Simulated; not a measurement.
# S4Tb2Li2, PBE +U: a self-consistent calculation at fixed positions

Program: an electronic-structure code (development build), plane waves with its own PAW datasets. The cell is a known structure type with other elements put in, at an estimated volume. It was generated, and needn't be a real material.

## Input

Lengths are in Å, energies in eV and positions fractional. Keys for the starting density, mixing and convergence are left out.

```yaml
crystal:
  lattice:
    - [0.0, 6.72109749, 0.0]
    - [-1.94021624, 1.12018258, 6.56097532]
    - [1.94021624, 1.12018258, 6.56097532]
  atoms:
    - { symbol: S, position: [0.371, 0.887, 0.887] }
    - { symbol: S, position: [0.871, 0.387, 0.387] }
    - { symbol: S, position: [0.129, 0.613, 0.613] }
    - { symbol: S, position: [0.629, 0.113, 0.113] }
    - { symbol: Tb, position: [0.0, 0.0, 0.0], spin: 6.0 }
    - { symbol: Tb, position: [0.5, 0.5, 0.5], spin: -6.0 }
    - { symbol: Li, position: [0.25, 0.25, 0.25] }
    - { symbol: Li, position: [0.75, 0.75, 0.75] }
kpoints:
  mp_grid: { grid: [3, 5, 5], shift: [0.0, 0.0, 0.0] }
magnetization:
  spin_polarized: true
scf:
  occupations: { method: gaussian, width: 0.063 }
hamiltonian:
  pseudopotentials: { kind: paw }
  xc: pbe
  hubbard:
    projectors: all-electron-ortho-atomic
    sites: [{ species: Tb, l: f, u_eff: 3.77 }]
total_charge: -2
basis:
  ecutwfc: 420
```

## Result

- Free energy: -23900.2206 eV per cell, -2987.5276 eV per atom (its zero depends on the PAW datasets)
- Energy extrapolated to zero smearing: -23900.2143 eV per cell
- Valence electrons: 70
- k-points at the start of the run: 38 (the crystal's symmetry wasn't imposed)
- Spin: collinear
- Total spin moment of the cell: about 0.1 μB

Electrons near each atom are the smooth valence density's integral over a sphere (radii in Å: S 1.32, Tb 1.40, Li 1.40). The spheres may overlap, only waves up to 11 Å⁻¹ are summed, and the values aren't ionic charges. The spin moments are the program's own, from other spheres that don't overlap.

| Atom | Electrons | Spin moment, μB |
|---|---|---|
| S 1 | 5.53 | 0.00 |
| S 2 | 5.53 | 0.00 |
| S 3 | 5.53 | 0.00 |
| S 4 | 5.53 | 0.00 |
| Tb 5 | 17.05 | 5.86 |
| Tb 6 | 17.05 | -5.85 |
| Li 7 | 2.43 | 0.00 |
| Li 8 | 2.43 | 0.00 |

Long-wave Fourier components of the smooth valence density, as its integral over the cell times exp(-iG·r), in electrons:

| h k l | d, Å | Re | Im |
|---|---|---|---|
| 0 1 1 | 6.561 | 31.5 | 0.00 |
| 1 0 1 | 3.313 | 20.5 | 0.00 |
| 1 1 0 | 3.313 | 20.5 | 0.00 |
| 2 0 0 | 3.313 | 20.5 | 0.00 |
| 0 2 2 | 3.280 | 16.5 | 0.00 |
| 1 0 -1 | 3.180 | 16.0 | 0.00 |
| 1 -1 0 | 3.180 | 16.0 | 0.00 |
| 2 1 1 | 3.180 | 16.0 | 0.00 |
| 1 1 2 | 2.775 | 34.2 | 0.00 |
| 1 2 1 | 2.775 | 34.2 | 0.00 |
| 2 -1 -1 | 2.775 | 34.1 | 0.00 |
| 1 -1 -2 | 2.556 | 14.9 | 0.00 |
| 1 -2 -1 | 2.556 | 15.0 | 0.00 |
| 2 2 2 | 2.556 | 14.9 | 0.00 |

This state isn't known to be the ground state. An open f shell has many self-consistent states, and a run often ends in a higher one.
